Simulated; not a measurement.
# HoCo3B2, PBE: a self-consistent calculation at fixed positions

Program: an electronic-structure code (development build), plane waves with its own PAW datasets. The cell is strained, with displaced atoms. It was generated, and needn't be a real material.

## Input

Lengths are in Å, energies in eV and positions fractional. Keys for the starting density, mixing and convergence are left out.

```yaml
crystal:
  lattice:
    - [5.22241, 0.006839, 0.013197]
    - [-2.605282, 4.437423, -0.003319]
    - [0.00795, 0.002281, 3.09261]
  atoms:
    - { symbol: Ho, position: [0.984721, 0.986849, 0.007365], spin: 4.0 }
    - { symbol: Co, position: [0.510312, 0.998426, 0.491038], spin: 3.0 }
    - { symbol: Co, position: [0.510399, 0.502283, 0.518172], spin: 3.0 }
    - { symbol: Co, position: [0.00044, 0.488594, 0.51443], spin: 3.0 }
    - { symbol: B, position: [0.341875, 0.684962, 0.99453], spin: 0.0 }
    - { symbol: B, position: [0.66117, 0.335077, 0.004368], spin: 0.0 }
kpoints:
  mp_grid: { grid: [4, 4, 6], shift: [0.0, 0.0, 0.5] }
magnetization:
  spin_polarized: true
scf:
  occupations: { method: gaussian, width: 0.0519 }
hamiltonian:
  pseudopotentials: { kind: paw }
  xc: pbe
basis:
  ecutwfc: 420
```

## Result

- Free energy: -27011.8011 eV per cell, -4501.9669 eV per atom (its zero depends on the PAW datasets)
- Energy extrapolated to zero smearing: -27011.7983 eV per cell
- Valence electrons: 78
- k-points at the start of the run: 48
- Spin: collinear
- Total spin moment of the cell: about 4.0 μB

Electrons near each atom are the smooth valence density's integral over a sphere (radii in Å: Ho 1.40, Co 1.39, B 1.15). The spheres may overlap, only waves up to 11 Å⁻¹ are summed, and the values aren't ionic charges. The spin moments are the program's own, from other spheres that don't overlap.

| Atom | Electrons | Spin moment, μB |
|---|---|---|
| Ho 1 | 18.96 | 3.77 |
| Co 2 | 17.18 | -0.21 |
| Co 3 | 17.09 | 0.26 |
| Co 4 | 17.02 | 0.24 |
| B 5 | 2.83 | -0.01 |
| B 6 | 2.83 | -0.01 |

Long-wave Fourier components of the smooth valence density, as its integral over the cell times exp(-iG·r), in electrons:

| h k l | d, Å | Re | Im |
|---|---|---|---|
| 1 0 0 | 4.507 | -0.26 | 3.52 |
| 1 -1 0 | 4.497 | -0.05 | 1.55 |
| 0 1 0 | 4.441 | 0.08 | 0.81 |
| 0 0 1 | 3.093 | -21.7 | 1.29 |
| 2 -1 0 | 2.611 | 2.37 | 2.08 |
| 1 1 0 | 2.578 | 2.16 | 0.89 |
| 1 -2 0 | 2.573 | 2.22 | -0.82 |
| 1 0 1 | 2.556 | 22.2 | -0.49 |
| 1 -1 1 | 2.553 | 22.3 | -0.66 |
| 1 0 -1 | 2.544 | 22.0 | -0.15 |
| 1 -1 -1 | 2.544 | 22.3 | -1.39 |
| 0 1 1 | 2.540 | 22.3 | -1.99 |
| 0 1 -1 | 2.536 | 22.1 | 5.12 |
| 2 0 0 | 2.253 | 41.0 | -0.76 |

This state isn't known to be the ground state. An open f shell has many self-consistent states, and a run often ends in a higher one.
